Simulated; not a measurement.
# Cl8F24, r2SCAN: a self-consistent calculation at fixed positions

Program: an electronic-structure code (development build), plane waves with its own PAW datasets. The cell is disordered. It was generated, and needn't be a real material.

## Input

Lengths are in Å, energies in eV and positions fractional. Keys for the starting density, mixing and convergence are left out.

```yaml
crystal:
  lattice:
    - [9.928573, 0.480397, 0.043515]
    - [0.169205, 8.428413, 0.098132]
    - [0.225185, 0.123479, 6.16974]
  atoms:
    - { symbol: Cl, position: [0.193569, 0.852292, 0.737759] }
    - { symbol: Cl, position: [0.68501, 0.28759, 0.39366] }
    - { symbol: Cl, position: [0.38786, 0.614772, 0.943446] }
    - { symbol: Cl, position: [0.740807, 0.940266, 0.920961] }
    - { symbol: Cl, position: [0.259278, 0.360745, 0.705775] }
    - { symbol: Cl, position: [0.486846, 0.606777, 0.448108] }
    - { symbol: Cl, position: [0.202988, 0.775218, 0.27912] }
    - { symbol: Cl, position: [0.975774, 0.710438, 0.00662] }
    - { symbol: F, position: [0.923067, 0.419634, 0.473145] }
    - { symbol: F, position: [0.550116, 0.800873, 0.130625] }
    - { symbol: F, position: [0.060419, 0.098582, 0.369917] }
    - { symbol: F, position: [0.285512, 0.461707, 0.29829] }
    - { symbol: F, position: [0.03624, 0.632488, 0.579755] }
    - { symbol: F, position: [0.818079, 0.508101, 0.178906] }
    - { symbol: F, position: [0.565173, 0.017163, 0.332448] }
    - { symbol: F, position: [0.509164, 0.337736, 0.827406] }
    - { symbol: F, position: [0.949207, 0.244671, 0.997628] }
    - { symbol: F, position: [0.673698, 0.496419, 0.703762] }
    - { symbol: F, position: [0.116896, 0.419746, 0.078895] }
    - { symbol: F, position: [0.807675, 0.001995, 0.318755] }
    - { symbol: F, position: [0.730912, 0.734996, 0.347904] }
    - { symbol: F, position: [0.341685, 0.070658, 0.449465] }
    - { symbol: F, position: [0.876254, 0.832619, 0.583649] }
    - { symbol: F, position: [0.563156, 0.099777, 0.677964] }
    - { symbol: F, position: [0.435827, 0.922604, 0.853564] }
    - { symbol: F, position: [0.091347, 0.141944, 0.731541] }
    - { symbol: F, position: [0.22945, 0.051219, 0.057047] }
    - { symbol: F, position: [0.437131, 0.150364, 0.0756] }
    - { symbol: F, position: [0.878796, 0.472168, 0.822249] }
    - { symbol: F, position: [0.702842, 0.242998, 0.971064] }
    - { symbol: F, position: [0.874798, 0.144211, 0.642038] }
    - { symbol: F, position: [0.615288, 0.48805, 0.064726] }
kpoints:
  mp_grid: { grid: [2, 2, 3], shift: [0.5, 0.5, 0.0] }
magnetization:
  spin_polarized: false
scf:
  occupations: { method: gaussian, width: 0.0459 }
  lower_state_search: "off"
hamiltonian:
  pseudopotentials: { kind: paw }
  xc: r2scan
basis:
  ecutwfc: 500
```

## Result

- Free energy: -28002.4571 eV per cell, -875.0768 eV per atom (its zero depends on the PAW datasets)
- Energy extrapolated to zero smearing: -28002.4117 eV per cell
- Valence electrons: 224
- k-points at the start of the run: 6
- Spin: not polarised

Electrons near each atom are the smooth valence density's integral over a sphere (radii in Å: Cl 1.28, F 0.96). The spheres may overlap, only waves up to 11 Å⁻¹ are summed, and the values aren't ionic charges.

| Atom | Electrons |
|---|---|
| Cl 1 | 5.67 |
| Cl 2 | 5.54 |
| Cl 3 | 5.69 |
| Cl 4 | 5.57 |
| Cl 5 | 5.62 |
| Cl 6 | 5.68 |
| Cl 7 | 5.70 |
| Cl 8 | 5.67 |
| F 9 | 6.31 |
| F 10 | 6.36 |
| F 11 | 6.31 |
| F 12 | 6.38 |
| F 13 | 6.37 |
| F 14 | 6.33 |
| F 15 | 6.32 |
| F 16 | 6.35 |
| F 17 | 6.30 |
| F 18 | 6.35 |
| F 19 | 6.35 |
| F 20 | 6.34 |
| F 21 | 6.35 |
| F 22 | 6.35 |
| F 23 | 6.34 |
| F 24 | 6.34 |
| F 25 | 6.36 |
| F 26 | 6.33 |
| F 27 | 6.34 |
| F 28 | 6.31 |
| F 29 | 6.31 |
| F 30 | 6.35 |
| F 31 | 6.33 |
| F 32 | 6.37 |

Long-wave Fourier components of the smooth valence density, as its integral over the cell times exp(-iG·r), in electrons:

| h k l | d, Å | Re | Im |
|---|---|---|---|
| 1 0 0 | 9.909 | -1.77 | 17.1 |
| 0 1 0 | 8.407 | 1.31 | -15.0 |
| 1 1 0 | 6.634 | -5.62 | -9.65 |
| 1 -1 0 | 6.208 | -10.4 | -7.53 |
| 0 0 1 | 6.167 | 7.04 | 0.02 |
| 1 0 1 | 5.332 | -12.7 | 2.19 |
| 1 0 -1 | 5.145 | -14.2 | -9.17 |
| 0 1 1 | 5.044 | 3.24 | -7.51 |
| 2 0 0 | 4.955 | 3.01 | 1.19 |
| 0 1 -1 | 4.904 | -19.9 | -6.07 |
| 1 1 1 | 4.634 | -1.13 | -0.31 |
| 1 1 -1 | 4.409 | 1.71 | -21.3 |
| 2 1 0 | 4.400 | -1.17 | -3.66 |
| 1 -1 1 | 4.382 | 4.32 | -6.26 |

This state isn't known to be the ground state.
